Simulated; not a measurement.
# LaBSn2Rh2, PBE: a self-consistent calculation at fixed positions

Program: an electronic-structure code (development build), plane waves with its own PAW datasets. The cell is a known structure type with other elements put in, then strained and with its atoms displaced. It was generated, and needn't be a real material.

## Input

Lengths are in Å, energies in eV and positions fractional. Keys for the starting density, mixing and convergence are left out.

```yaml
crystal:
  lattice:
    - [4.413171, 0.022671, -0.010612]
    - [0.022671, 4.499528, 0.007297]
    - [-0.014268, 0.009811, 6.196182]
  atoms:
    - { symbol: La, position: [0.016934, 0.976586, 0.503364] }
    - { symbol: B, position: [0.970161, 0.965602, 0.029558] }
    - { symbol: Sn, position: [0.537187, 0.456758, 0.233746] }
    - { symbol: Sn, position: [0.533013, 0.52651, 0.764167] }
    - { symbol: Rh, position: [0.027191, 0.522305, 0.96861] }
    - { symbol: Rh, position: [0.45331, 0.971342, 0.979383] }
kpoints:
  mp_grid: { grid: [4, 4, 3], shift: [0.5, 0.5, 0.5] }
magnetization:
  spin_polarized: false
scf:
  occupations: { method: fermi_dirac }
  lower_state_search: "off"
hamiltonian:
  pseudopotentials: { kind: paw }
  xc: pbe
basis:
  ecutwfc: 420
```

## Result

- Free energy: -31262.1565 eV per cell, -5210.3594 eV per atom (its zero depends on the PAW datasets)
- Energy extrapolated to zero smearing: -31262.0878 eV per cell
- Valence electrons: 76
- k-points at the start of the run: 24
- Spin: not polarised

Electrons near each atom are the smooth valence density's integral over a sphere (radii in Å: La 1.40, B 1.15, Sn 1.40, Rh 1.40). The spheres may overlap, only waves up to 11 Å⁻¹ are summed, and the values aren't ionic charges.

| Atom | Electrons |
|---|---|
| La 1 | 8.14 |
| B 2 | 2.71 |
| Sn 3 | 12.33 |
| Sn 4 | 12.59 |
| Rh 5 | 16.53 |
| Rh 6 | 16.49 |

Long-wave Fourier components of the smooth valence density, as its integral over the cell times exp(-iG·r), in electrons:

| h k l | d, Å | Re | Im |
|---|---|---|---|
| 0 0 1 | 6.196 | 26.3 | 4.68 |
| 0 1 0 | 4.499 | -12.3 | 4.74 |
| 1 0 0 | 4.413 | -11.7 | -1.95 |
| 0 1 1 | 3.646 | -9.93 | 2.12 |
| 0 1 -1 | 3.635 | -0.54 | 4.64 |
| 1 0 -1 | 3.603 | -6.20 | -4.92 |
| 1 0 1 | 3.587 | -3.81 | -3.73 |
| 1 1 0 | 3.167 | 1.35 | -3.74 |
| 1 -1 0 | 3.135 | -0.92 | -6.53 |
| 0 0 2 | 3.098 | 9.65 | 6.17 |
| 1 1 -1 | 2.821 | -22.6 | 2.25 |
| 1 1 1 | 2.818 | -16.3 | -5.14 |
| 1 -1 -1 | 2.803 | -17.5 | 2.03 |
| 1 -1 1 | 2.791 | -23.9 | -2.89 |

This state isn't known to be the ground state.
